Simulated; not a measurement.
# O4Zr2, a composed functional: a self-consistent calculation at fixed positions

Program: an electronic-structure code (development build), plane waves with its own PAW datasets. The cell matches entry 1525705 of the Crystallography Open Database, at 1.000 times its volume per atom.

## Input

Lengths are in Å, energies in eV and positions fractional. Keys for the starting density, mixing and convergence are left out.

```yaml
crystal:
  lattice:
    - [3.5781, 0.0, 0.0]
    - [0.0, 3.5781, 0.0]
    - [0.0, 0.0, 5.1623]
  atoms:
    - { symbol: O, position: [0.0, 0.5, 0.0484] }
    - { symbol: O, position: [0.0, 0.5, 0.5484] }
    - { symbol: O, position: [0.5, 0.0, 0.4516] }
    - { symbol: O, position: [0.5, 0.0, 0.9516] }
    - { symbol: Zr, position: [0.0, 0.0, 0.0] }
    - { symbol: Zr, position: [0.5, 0.5, 0.5] }
kpoints:
  mp_grid: { grid: [5, 5, 4], shift: [0.0, 0.0, 0.0] }
magnetization:
  spin_polarized: false
scf:
  occupations: { method: fermi_dirac }
  lower_state_search: "off"
hamiltonian:
  pseudopotentials: { kind: paw }
  xc: { exchange: { rpw86: 0.32, rpbe: 0.68 }, correlation: lyp }
basis:
  ecutwfc: 420
```

## Result

- Free energy: -10684.0037 eV per cell, -1780.6673 eV per atom (its zero depends on the PAW datasets)
- Energy extrapolated to zero smearing: -10684.0037 eV per cell
- Valence electrons: 48
- k-points at the start of the run: 18
- Spin: not polarised

Electrons near each atom are the smooth valence density's integral over a sphere (radii in Å: O 0.95, Zr 1.40). The spheres may overlap, only waves up to 11 Å⁻¹ are summed, and the values aren't ionic charges.

| Atom | Electrons |
|---|---|
| O 1 | 6.06 |
| O 2 | 6.06 |
| O 3 | 6.06 |
| O 4 | 6.06 |
| Zr 5 | 12.01 |
| Zr 6 | 12.01 |

Long-wave Fourier components of the smooth valence density, as its integral over the cell times exp(-iG·r), in electrons:

| h k l | d, Å | Re | Im |
|---|---|---|---|
| 0 1 1 | 2.941 | 11.6 | 0.00 |
| 0 1 -1 | 2.941 | 11.6 | 0.00 |
| 1 0 1 | 2.941 | 11.6 | 0.00 |
| 1 0 -1 | 2.941 | 11.6 | 0.00 |
| 0 0 2 | 2.581 | 23.9 | 0.00 |
| 1 1 0 | 2.530 | -6.75 | 0.00 |
| 1 -1 0 | 2.530 | -6.75 | 0.00 |
| 0 1 2 | 2.093 | 0.00 | 7.63 |
| 0 1 -2 | 2.093 | 0.00 | -7.63 |
| 1 0 2 | 2.093 | 0.00 | -7.63 |
| 1 0 -2 | 2.093 | 0.00 | 7.63 |
| 1 1 2 | 1.807 | -3.56 | 0.00 |
| 1 1 -2 | 1.807 | -3.56 | 0.00 |
| 1 -1 2 | 1.807 | -3.56 | 0.00 |

This state isn't known to be the ground state.
